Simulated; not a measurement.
# CsF3Zn4, PBE with spin-orbit coupling: a self-consistent calculation at fixed positions

Program: an electronic-structure code (development build), plane waves with its own PAW datasets. The cell is a known structure type with other elements put in, at an estimated volume. It was generated, and needn't be a real material.

## Input

Lengths are in Å, energies in eV and positions fractional. Keys for the starting density, mixing and convergence are left out.

```yaml
crystal:
  lattice:
    - [3.88538, 0.0, 0.0]
    - [0.0, 3.88538, 0.0]
    - [0.0, 0.0, 9.82696]
  atoms:
    - { symbol: Cs, position: [0.0, 0.0, 0.5] }
    - { symbol: F, position: [0.5, 0.5, 0.27771] }
    - { symbol: F, position: [0.5, 0.5, 0.72229] }
    - { symbol: F, position: [0.0, 0.0, 0.0] }
    - { symbol: Zn, position: [0.0, 0.5, 0.15339] }
    - { symbol: Zn, position: [0.5, 0.0, 0.15339] }
    - { symbol: Zn, position: [0.0, 0.5, 0.84661] }
    - { symbol: Zn, position: [0.5, 0.0, 0.84661] }
kpoints:
  mp_grid: { grid: [5, 5, 2], shift: [0.0, 0.0, 0.5] }
magnetization:
  noncollinear: true
  spin_orbit: true
scf:
  occupations: { method: fermi_dirac }
hamiltonian:
  pseudopotentials: { kind: paw_fr }
  xc: pbe
basis:
  ecutwfc: 420
```

## Result

- Free energy: -21374.6846 eV per cell, -2671.8356 eV per atom (its zero depends on the PAW datasets)
- Energy extrapolated to zero smearing: -21374.6306 eV per cell
- Valence electrons: 78
- k-points at the start of the run: 6
- Spin: spinor wavefunctions, with every site's spin moment under 0.01 μB

Electrons near each atom are the smooth valence density's integral over a sphere (radii in Å: Cs 1.40, F 0.96, Zn 1.40). The spheres may overlap, only waves up to 11 Å⁻¹ are summed, and the values aren't ionic charges.

| Atom | Electrons |
|---|---|
| Cs 1 | 6.73 |
| F 2 | 6.66 |
| F 3 | 6.66 |
| F 4 | 6.63 |
| Zn 5 | 11.02 |
| Zn 6 | 11.02 |
| Zn 7 | 11.02 |
| Zn 8 | 11.02 |

Long-wave Fourier components of the smooth valence density, as its integral over the cell times exp(-iG·r), in electrons:

| h k l | d, Å | Re | Im |
|---|---|---|---|
| 0 0 1 | 9.827 | 22.9 | 0.00 |
| 0 0 2 | 4.913 | -14.5 | 0.00 |
| 0 1 0 | 3.885 | -1.59 | 0.00 |
| 1 0 0 | 3.885 | -1.59 | 0.00 |
| 0 1 1 | 3.613 | 3.92 | 0.00 |
| 0 1 -1 | 3.613 | 3.92 | 0.00 |
| 1 0 1 | 3.613 | 3.92 | 0.00 |
| 1 0 -1 | 3.613 | 3.92 | 0.00 |
| 0 0 3 | 3.276 | -26.2 | 0.00 |
| 0 1 2 | 3.048 | 18.8 | 0.00 |
| 0 1 -2 | 3.048 | 18.8 | 0.00 |
| 1 0 2 | 3.048 | 18.8 | 0.00 |
| 1 0 -2 | 3.048 | 18.8 | 0.00 |
| 1 1 0 | 2.747 | -13.8 | 0.00 |

This state isn't known to be the ground state.
